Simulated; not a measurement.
# V2Br2, LC-ωPBE: a self-consistent calculation at fixed positions

Program: an electronic-structure code (development build), plane waves with its own PAW datasets. The cell is a known structure type with other elements put in, at an estimated volume. It was generated, and needn't be a real material.

## Input

Lengths are in Å, energies in eV and positions fractional. Keys for the starting density, mixing and convergence are left out.

```yaml
crystal:
  lattice:
    - [2.02810902, 3.51278555, 0.0]
    - [-2.02810902, 3.51278555, 0.0]
    - [0.0, 0.0, 6.65379808]
  atoms:
    - { symbol: V, position: [0.33333, 0.33334, 0.0], spin: 2.0 }
    - { symbol: V, position: [0.66666, 0.66667, 0.5], spin: -2.0 }
    - { symbol: Br, position: [0.33333, 0.33334, 0.385] }
    - { symbol: Br, position: [0.66666, 0.66667, 0.885] }
kpoints:
  mp_grid: { grid: [5, 5, 3], shift: [0, 0, 0] }
magnetization:
  spin_polarized: true
scf:
  occupations: { method: fermi_dirac }
hamiltonian:
  pseudopotentials: { kind: paw }
  xc: lc_wpbe
basis:
  ecutwfc: 420
```

## Result

- Free energy: -11392.4617 eV per cell, -2848.1154 eV per atom (its zero depends on the PAW datasets)
- Energy extrapolated to zero smearing: -11392.4617 eV per cell
- Valence electrons: 40
- k-points at the start of the run: 12
- Spin: collinear
- Total spin moment of the cell: about 0.0 μB

Electrons near each atom are the smooth valence density's integral over a sphere (radii in Å: V 1.40, Br 1.40). The spheres may overlap, only waves up to 11 Å⁻¹ are summed, and the values aren't ionic charges. The spin moments are the program's own, from other spheres that don't overlap.

| Atom | Electrons | Spin moment, μB |
|---|---|---|
| V 1 | 12.19 | 2.90 |
| V 2 | 12.19 | -2.90 |
| Br 3 | 6.40 | -0.01 |
| Br 4 | 6.40 | 0.01 |

Long-wave Fourier components of the smooth valence density, as its integral over the cell times exp(-iG·r), in electrons:

| h k l | d, Å | Re | Im |
|---|---|---|---|
| 0 1 0 | 3.513 | -13.1 | 0.00 |
| 1 0 0 | 3.513 | -13.1 | 0.13 |
| 1 1 0 | 3.513 | -13.1 | 0.13 |
| 0 0 2 | 3.327 | 18.8 | 6.78 |
| 0 1 1 | 3.107 | -3.40 | -11.0 |
| 0 1 -1 | 3.107 | 3.40 | -11.0 |
| 1 0 1 | 3.107 | -3.51 | -11.1 |
| 1 0 -1 | 3.107 | 3.42 | -11.2 |
| 1 1 1 | 3.107 | 3.51 | 11.1 |
| 1 1 -1 | 3.107 | -3.42 | 11.2 |
| 0 1 2 | 2.416 | -7.38 | -1.63 |
| 0 1 -2 | 2.416 | -7.38 | 1.63 |
| 1 0 2 | 2.416 | -7.25 | -1.60 |
| 1 0 -2 | 2.416 | -7.50 | 1.79 |

This state isn't known to be the ground state.
